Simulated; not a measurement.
# Pb4O4H2I2, a composed functional: a self-consistent calculation at fixed positions

Program: an electronic-structure code (development build), plane waves with its own PAW datasets. The cell is a known structure type with other elements put in, at an estimated volume, with no exact symmetry. It was generated, and needn't be a real material.

## Input

Lengths are in Å, energies in eV and positions fractional. Keys for the starting density, mixing and convergence are left out.

```yaml
crystal:
  lattice:
    - [0.00277065, 4.05839809, 0.0845353]
    - [6.62816732, -2.02456344, -0.00571452]
    - [3.21914517, -0.1827506, -9.01957474]
  atoms:
    - { symbol: Pb, position: [0.656885, 0.298412, 0.462213] }
    - { symbol: Pb, position: [0.354905, 0.706463, 0.533069] }
    - { symbol: Pb, position: [0.648086, 0.319743, 0.862969] }
    - { symbol: Pb, position: [0.339104, 0.671859, 0.146217] }
    - { symbol: O, position: [0.753813, 0.496433, 0.616752] }
    - { symbol: O, position: [0.264751, 0.511121, 0.393363] }
    - { symbol: O, position: [0.74169, 0.481863, 0.175549] }
    - { symbol: O, position: [0.243455, 0.521165, 0.832305] }
    - { symbol: H, position: [0.69977, 0.382156, 0.117964] }
    - { symbol: H, position: [0.318068, 0.62003, 0.888331] }
    - { symbol: I, position: [0.487192, 0.975187, 0.766801] }
    - { symbol: I, position: [0.488559, 0.007099, 0.233263] }
kpoints:
  mp_grid: { grid: [5, 3, 2], shift: [0.0, 0.0, 0.0] }
magnetization:
  spin_polarized: false
scf:
  occupations: { method: cold, width: 0.1179 }
  lower_state_search: "off"
hamiltonian:
  pseudopotentials: { kind: paw }
  xc: { exchange: b88, correlation: pbe }
basis:
  ecutwfc: 420
```

## Result

- Free energy: -65173.8906 eV per cell, -5431.1576 eV per atom (its zero depends on the PAW datasets)
- Energy extrapolated to zero smearing: -65173.8906 eV per cell
- Valence electrons: 116
- k-points at the start of the run: 16
- Spin: not polarised

Electrons near each atom are the smooth valence density's integral over a sphere (radii in Å: Pb 1.40, O 0.95, H 0.66, I 1.40). The spheres may overlap, only waves up to 11 Å⁻¹ are summed, and the values aren't ionic charges.

| Atom | Electrons |
|---|---|
| Pb 1 | 11.96 |
| Pb 2 | 12.04 |
| Pb 3 | 12.05 |
| Pb 4 | 12.12 |
| O 5 | 5.62 |
| O 6 | 5.67 |
| O 7 | 5.81 |
| O 8 | 5.81 |
| H 9 | 1.01 |
| H 10 | 1.05 |
| I 11 | 15.26 |
| I 12 | 15.31 |

Long-wave Fourier components of the smooth valence density, as its integral over the cell times exp(-iG·r), in electrons:

| h k l | d, Å | Re | Im |
|---|---|---|---|
| 0 0 1 | 9.031 | -7.55 | -0.66 |
| 0 1 0 | 6.255 | -11.6 | 1.87 |
| 0 1 1 | 6.191 | 12.0 | -0.26 |
| 0 0 2 | 4.516 | -15.6 | 0.94 |
| 0 1 -1 | 4.493 | -0.62 | -1.10 |
| 0 1 2 | 4.422 | -1.93 | -2.02 |
| 1 0 0 | 3.875 | -46.7 | -1.86 |
| 1 -1 0 | 3.841 | -46.5 | -0.41 |
| 1 -1 -1 | 3.729 | -1.83 | -0.61 |
| 1 0 1 | 3.646 | -3.77 | 0.02 |
| 1 0 -1 | 3.482 | 5.97 | -1.00 |
| 1 -1 1 | 3.368 | 5.21 | -0.85 |
| 0 2 1 | 3.314 | -3.52 | -0.58 |
| 0 1 -2 | 3.194 | -38.0 | -1.49 |

This state isn't known to be the ground state.
